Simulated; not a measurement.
# Ir2LiO6Cu3, PBEsol with spin-orbit coupling: a self-consistent calculation at fixed positions

Program: an electronic-structure code (development build), plane waves with its own PAW datasets. The cell is a known structure type with other elements put in, at an estimated volume. It was generated, and needn't be a real material.

## Input

Lengths are in Å, energies in eV and positions fractional. Keys for the starting density, mixing and convergence are left out.

```yaml
crystal:
  lattice:
    - [2.519779, 4.361176, 0.0]
    - [2.519779, -4.361176, 0.0]
    - [1.715434, 0.0, -5.95692]
  atoms:
    - { symbol: Ir, position: [0.3339, 0.6661, 0.0] }
    - { symbol: Ir, position: [0.6661, 0.3339, 0.0] }
    - { symbol: Li, position: [0.0, 0.0, 0.0] }
    - { symbol: O, position: [0.405, 0.405, 0.81] }
    - { symbol: O, position: [0.595, 0.595, 0.19] }
    - { symbol: O, position: [0.727, 0.063, 0.834] }
    - { symbol: O, position: [0.937, 0.273, 0.166] }
    - { symbol: O, position: [0.273, 0.937, 0.166] }
    - { symbol: O, position: [0.063, 0.727, 0.834] }
    - { symbol: Cu, position: [0.832, 0.168, 0.5] }
    - { symbol: Cu, position: [0.168, 0.832, 0.5] }
    - { symbol: Cu, position: [0.5, 0.5, 0.5] }
kpoints:
  mp_grid: { grid: [4, 4, 3], shift: [0.5, 0.5, 0.0] }
magnetization:
  noncollinear: true
  spin_orbit: true
scf:
  occupations: { method: fermi_dirac }
hamiltonian:
  pseudopotentials: { kind: paw_fr }
  xc: pbesol
basis:
  ecutwfc: 420
```

## Result

- Free energy: -46989.6063 eV per cell, -3915.8005 eV per atom (its zero depends on the PAW datasets)
- Energy extrapolated to zero smearing: -46989.4999 eV per cell
- Valence electrons: 130
- k-points at the start of the run: 16
- Spin: spinor wavefunctions, with every site's spin moment under 0.01 μB

Electrons near each atom are the smooth valence density's integral over a sphere (radii in Å: Ir 1.40, Li 1.40, O 0.95, Cu 1.40). The spheres may overlap, only waves up to 11 Å⁻¹ are summed, and the values aren't ionic charges.

| Atom | Electrons |
|---|---|
| Ir 1 | 16.82 |
| Ir 2 | 16.82 |
| Li 3 | 4.23 |
| O 4 | 5.74 |
| O 5 | 5.74 |
| O 6 | 5.77 |
| O 7 | 5.77 |
| O 8 | 5.77 |
| O 9 | 5.77 |
| Cu 10 | 18.45 |
| Cu 11 | 18.45 |
| Cu 12 | 18.91 |

Long-wave Fourier components of the smooth valence density, as its integral over the cell times exp(-iG·r), in electrons:

| h k l | d, Å | Re | Im |
|---|---|---|---|
| 0 0 1 | 5.957 | -5.78 | 0.00 |
| 1 -1 0 | 4.361 | -11.0 | 0.00 |
| 0 1 0 | 4.234 | -11.1 | 0.00 |
| 1 0 0 | 4.234 | -11.1 | 0.00 |
| 0 1 1 | 3.929 | -8.77 | 0.00 |
| 1 0 1 | 3.929 | -8.77 | 0.00 |
| 1 -1 1 | 3.519 | -9.90 | 0.00 |
| 1 -1 -1 | 3.519 | -9.90 | 0.00 |
| 0 1 -1 | 3.114 | -7.24 | 0.00 |
| 1 0 -1 | 3.114 | -7.24 | 0.00 |
| 0 0 2 | 2.978 | 49.7 | 0.00 |
| 0 1 2 | 2.772 | -6.81 | 0.00 |
| 1 0 2 | 2.772 | -6.81 | 0.00 |
| 1 1 1 | 2.497 | -38.3 | 0.00 |

This state isn't known to be the ground state.
